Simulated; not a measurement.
# Cu2S2Fe2O2, r2SCAN +U: a self-consistent calculation at fixed positions

Program: an electronic-structure code (development build), plane waves with its own PAW datasets. The cell is strained, with displaced atoms. It was generated, and needn't be a real material.

## Input

Lengths are in Å, energies in eV and positions fractional. Keys for the starting density, mixing and convergence are left out.

```yaml
crystal:
  lattice:
    - [3.877994, 0.001789, 0.000942]
    - [0.001789, 3.882923, -0.004855]
    - [0.00213, -0.010982, 8.777297]
  atoms:
    - { symbol: Cu, position: [0.755928, 0.252271, 0.495627] }
    - { symbol: Cu, position: [0.259394, 0.732329, 0.503534] }
    - { symbol: S, position: [0.257725, 0.250439, 0.342683] }
    - { symbol: S, position: [0.749056, 0.750527, 0.652821] }
    - { symbol: Fe, position: [0.260734, 0.744267, 0.001692] }
    - { symbol: Fe, position: [0.741978, 0.236432, 0.996811] }
    - { symbol: O, position: [0.255883, 0.241658, 0.923929] }
    - { symbol: O, position: [0.749424, 0.743659, 0.077726] }
kpoints:
  mp_grid: { grid: [5, 5, 2], shift: [0.5, 0.5, 0.0] }
magnetization:
  spin_polarized: true
scf:
  occupations: { method: fermi_dirac }
hamiltonian:
  pseudopotentials: { kind: paw }
  xc: r2scan
  hubbard:
    projectors: all-electron-ortho-atomic
    sites:
      - { species: Cu, l: d, u_eff: 5.22 }
      - { species: Fe, l: d, u_eff: 5.04 }
basis:
  ecutwfc: 500
```

## Result

- Free energy: -25178.3368 eV per cell, -3147.2921 eV per atom (its zero depends on the PAW datasets)
- Energy extrapolated to zero smearing: -25178.2652 eV per cell
- Valence electrons: 94
- k-points at the start of the run: 26
- Spin: collinear
- Total spin moment of the cell: about 0.0 μB

Electrons near each atom are the smooth valence density's integral over a sphere (radii in Å: Cu 1.40, S 1.32, Fe 1.40, O 0.95). The spheres may overlap, only waves up to 11 Å⁻¹ are summed, and the values aren't ionic charges. The spin moments are the program's own, from other spheres that don't overlap.

| Atom | Electrons | Spin moment, μB |
|---|---|---|
| Cu 1 | 18.66 | 0.00 |
| Cu 2 | 18.67 | 0.00 |
| S 3 | 5.24 | 0.00 |
| S 4 | 5.26 | 0.00 |
| Fe 5 | 15.42 | -3.43 |
| Fe 6 | 15.42 | 3.41 |
| O 7 | 5.73 | 0.00 |
| O 8 | 5.72 | 0.00 |

Long-wave Fourier components of the smooth valence density, as its integral over the cell times exp(-iG·r), in electrons:

| h k l | d, Å | Re | Im |
|---|---|---|---|
| 0 0 1 | 8.777 | -2.07 | -0.10 |
| 0 0 2 | 4.389 | 62.4 | 0.27 |
| 0 1 0 | 3.883 | -1.32 | -0.05 |
| 1 0 0 | 3.878 | -2.27 | 0.04 |
| 0 1 -1 | 3.554 | 3.77 | -0.19 |
| 1 0 1 | 3.548 | -1.53 | -0.10 |
| 0 1 1 | 3.548 | 1.47 | 0.26 |
| 1 0 -1 | 3.547 | -0.86 | -0.11 |
| 0 0 3 | 2.926 | -0.81 | 0.27 |
| 0 1 -2 | 2.912 | -15.2 | -0.42 |
| 1 0 2 | 2.907 | 8.04 | -0.09 |
| 1 0 -2 | 2.905 | -11.4 | 0.22 |
| 0 1 2 | 2.905 | 12.7 | 0.44 |
| 1 1 0 | 2.745 | 36.4 | 0.98 |

This state isn't known to be the ground state.
